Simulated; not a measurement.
# Ge2Tb, r2SCAN: a self-consistent calculation at fixed positions

Program: an electronic-structure code (development build), plane waves with its own PAW datasets. The cell is a known structure type with other elements put in, at an estimated volume. It was generated, and needn't be a real material.

## Input

Lengths are in Å, energies in eV and positions fractional. Keys for the starting density, mixing and convergence are left out.

```yaml
crystal:
  lattice:
    - [3.874746, 0.0, 0.0]
    - [-1.937373, 3.355629, 0.0]
    - [0.0, 0.0, 4.571219]
  atoms:
    - { symbol: Ge, position: [0.3333, 0.6667, 0.5] }
    - { symbol: Ge, position: [0.6666, 0.3333, 0.5] }
    - { symbol: Tb, position: [0.0, 0.0, 0.0] }
kpoints:
  mp_grid: { grid: [5, 5, 4], shift: [0.0, 0.0, 0.5] }
magnetization:
  spin_polarized: false
scf:
  occupations: { method: fermi_dirac, width: 0.1409 }
  lower_state_search: standard
hamiltonian:
  pseudopotentials: { kind: paw }
  xc: r2scan
basis:
  ecutwfc: 500
```

## Result

- Free energy: -18557.9966 eV per cell, -6185.9989 eV per atom (its zero depends on the PAW datasets)
- Energy extrapolated to zero smearing: -18557.8804 eV per cell
- Valence electrons: 47
- k-points at the start of the run: 50 (the crystal's symmetry wasn't imposed)
- Spin: not polarised

Electrons near each atom are the smooth valence density's integral over a sphere (radii in Å: Ge 1.40, Tb 1.40). The spheres may overlap, only waves up to 11 Å⁻¹ are summed, and the values aren't ionic charges.

| Atom | Electrons |
|---|---|
| Ge 1 | 13.60 |
| Ge 2 | 13.60 |
| Tb 3 | 16.87 |

Long-wave Fourier components of the smooth valence density, as its integral over the cell times exp(-iG·r), in electrons:

| h k l | d, Å | Re | Im |
|---|---|---|---|
| 0 0 1 | 4.571 | -8.48 | 0.00 |
| 0 1 0 | 3.356 | 2.21 | 0.00 |
| 1 0 0 | 3.356 | 2.21 | 0.00 |
| 1 -1 0 | 3.356 | 2.21 | 0.00 |
| 0 1 1 | 2.705 | 19.8 | 0.00 |
| 0 1 -1 | 2.705 | 19.8 | 0.00 |
| 1 0 1 | 2.705 | 19.8 | 0.00 |
| 1 0 -1 | 2.705 | 19.8 | 0.00 |
| 1 -1 1 | 2.705 | 19.8 | 0.00 |
| 1 -1 -1 | 2.705 | 19.8 | 0.00 |
| 0 0 2 | 2.286 | 25.1 | 0.00 |
| 1 1 0 | 1.937 | 21.6 | 0.00 |
| 1 -2 0 | 1.937 | 21.6 | 0.00 |
| 2 -1 0 | 1.937 | 21.6 | 0.01 |

This state isn't known to be the ground state.
